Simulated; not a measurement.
# EuCo2Al9, a composed functional: a self-consistent calculation at fixed positions

Program: an electronic-structure code (development build), plane waves with its own PAW datasets. The cell is strained, with displaced atoms. It was generated, and needn't be a real material.

## Input

Lengths are in Å, energies in eV and positions fractional. Keys for the starting density, mixing and convergence are left out.

```yaml
crystal:
  lattice:
    - [7.783592, 0.128433, -0.132601]
    - [-3.78057, 6.871865, 0.038328]
    - [-0.065719, -0.016008, 3.812357]
  atoms:
    - { symbol: Eu, position: [0.000236, 0.006726, 0.012174] }
    - { symbol: Co, position: [0.349498, 0.673819, 0.005238] }
    - { symbol: Co, position: [0.655772, 0.328905, 0.993822] }
    - { symbol: Al, position: [0.501248, 0.994894, 0.999949] }
    - { symbol: Al, position: [0.498424, 0.498583, 0.007893] }
    - { symbol: Al, position: [0.99137, 0.496268, 0.003586] }
    - { symbol: Al, position: [0.22247, 0.431725, 0.51056] }
    - { symbol: Al, position: [0.788139, 0.215103, 0.509742] }
    - { symbol: Al, position: [0.591446, 0.787929, 0.510297] }
    - { symbol: Al, position: [0.77772, 0.568792, 0.507581] }
    - { symbol: Al, position: [0.213587, 0.785525, 0.532458] }
    - { symbol: Al, position: [0.431136, 0.206389, 0.498208] }
kpoints:
  mp_grid: { grid: [3, 3, 5], shift: [0.0, 0.0, 0.0] }
magnetization:
  spin_polarized: false
scf:
  occupations: { method: gaussian, width: 0.1671 }
  lower_state_search: "off"
hamiltonian:
  pseudopotentials: { kind: paw }
  xc: { exchange: { b88: 0.63, rpw86: 0.37 }, correlation: lda }
basis:
  ecutwfc: 420
```

## Result

- Free energy: -24222.4344 eV per cell, -2018.5362 eV per atom (its zero depends on the PAW datasets)
- Energy extrapolated to zero smearing: -24222.3504 eV per cell
- Valence electrons: 78
- k-points at the start of the run: 23
- Spin: not polarised

Electrons near each atom are the smooth valence density's integral over a sphere (radii in Å: Eu 1.40, Co 1.39, Al 1.40). The spheres may overlap, only waves up to 11 Å⁻¹ are summed, and the values aren't ionic charges.

| Atom | Electrons |
|---|---|
| Eu 1 | 14.74 |
| Co 2 | 17.34 |
| Co 3 | 17.41 |
| Al 4 | 2.48 |
| Al 5 | 2.69 |
| Al 6 | 2.34 |
| Al 7 | 2.23 |
| Al 8 | 2.25 |
| Al 9 | 2.26 |
| Al 10 | 2.28 |
| Al 11 | 2.21 |
| Al 12 | 2.30 |

Long-wave Fourier components of the smooth valence density, as its integral over the cell times exp(-iG·r), in electrons:

| h k l | d, Å | Re | Im |
|---|---|---|---|
| 0 1 0 | 6.933 | -4.39 | -0.48 |
| 1 0 0 | 6.879 | -7.86 | 0.67 |
| 1 -1 0 | 6.691 | -3.84 | 0.66 |
| 1 1 0 | 4.031 | 38.7 | -1.29 |
| 1 -2 0 | 3.918 | 38.5 | 0.85 |
| 2 -1 0 | 3.889 | 38.0 | -0.11 |
| 0 0 1 | 3.811 | 36.2 | -0.35 |
| 0 2 0 | 3.467 | -3.83 | -0.59 |
| 2 0 0 | 3.439 | 1.73 | 0.28 |
| 1 0 -1 | 3.382 | -4.32 | 0.95 |
| 0 1 -1 | 3.350 | -2.92 | 0.49 |
| 1 -1 -1 | 3.349 | -2.93 | 1.62 |
| 2 -2 0 | 3.346 | -4.53 | 1.37 |
| 0 1 1 | 3.329 | -1.65 | -1.14 |

This state isn't known to be the ground state.
